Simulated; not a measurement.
# BSnGaCa, PBE: a self-consistent calculation at fixed positions

Program: an electronic-structure code (development build), plane waves with its own PAW datasets. The cell is a known structure type with other elements put in, at an estimated volume. It was generated, and needn't be a real material.

## Input

Lengths are in Å, energies in eV and positions fractional. Keys for the starting density, mixing and convergence are left out.

```yaml
crystal:
  lattice:
    - [2.177199, 3.771015, 0.0]
    - [-2.177199, 3.771015, 0.0]
    - [0.0, 0.0, 4.933005]
  atoms:
    - { symbol: B, position: [0.6667, 0.6666, 0.964] }
    - { symbol: Sn, position: [0.3333, 0.3334, 0.4465] }
    - { symbol: Ga, position: [0.6667, 0.6666, 0.6164] }
    - { symbol: Ca, position: [0.0, 0.0, 0.0] }
kpoints:
  mp_grid: { grid: [5, 5, 4], shift: [0.0, 0.0, 0.0] }
magnetization:
  spin_polarized: false
scf:
  occupations: { method: fermi_dirac, width: 0.0903 }
  lower_state_search: "off"
hamiltonian:
  pseudopotentials: { kind: paw }
  xc: pbe
basis:
  ecutwfc: 420
```

## Result

- Free energy: -11777.1666 eV per cell, -2944.2917 eV per atom (its zero depends on the PAW datasets)
- Energy extrapolated to zero smearing: -11777.1293 eV per cell
- Valence electrons: 40
- k-points at the start of the run: 33
- Spin: not polarised

Electrons near each atom are the smooth valence density's integral over a sphere (radii in Å: B 1.15, Sn 1.40, Ga 1.40, Ca 1.40). The spheres may overlap, only waves up to 11 Å⁻¹ are summed, and the values aren't ionic charges.

| Atom | Electrons |
|---|---|
| B 1 | 2.90 |
| Sn 2 | 12.32 |
| Ga 3 | 12.70 |
| Ca 4 | 8.60 |

Long-wave Fourier components of the smooth valence density, as its integral over the cell times exp(-iG·r), in electrons:

| h k l | d, Å | Re | Im |
|---|---|---|---|
| 0 0 1 | 4.933 | -8.71 | 4.27 |
| 0 1 0 | 3.771 | -4.29 | 2.10 |
| 1 0 0 | 3.771 | -4.27 | 2.10 |
| 1 1 0 | 3.771 | -4.27 | -2.10 |
| 0 1 1 | 2.996 | 4.26 | 0.15 |
| 0 1 -1 | 2.996 | 20.0 | 3.83 |
| 1 0 1 | 2.996 | 4.25 | 0.15 |
| 1 0 -1 | 2.996 | 20.0 | 3.83 |
| 1 1 1 | 2.996 | 20.0 | -3.83 |
| 1 1 -1 | 2.996 | 4.25 | -0.15 |
| 0 0 2 | 2.466 | 11.7 | -3.33 |
| 1 2 0 | 2.177 | 17.8 | 0.00 |
| 1 -1 0 | 2.177 | 17.8 | 0.00 |
| 2 1 0 | 2.177 | 17.8 | 0.00 |

This state isn't known to be the ground state.
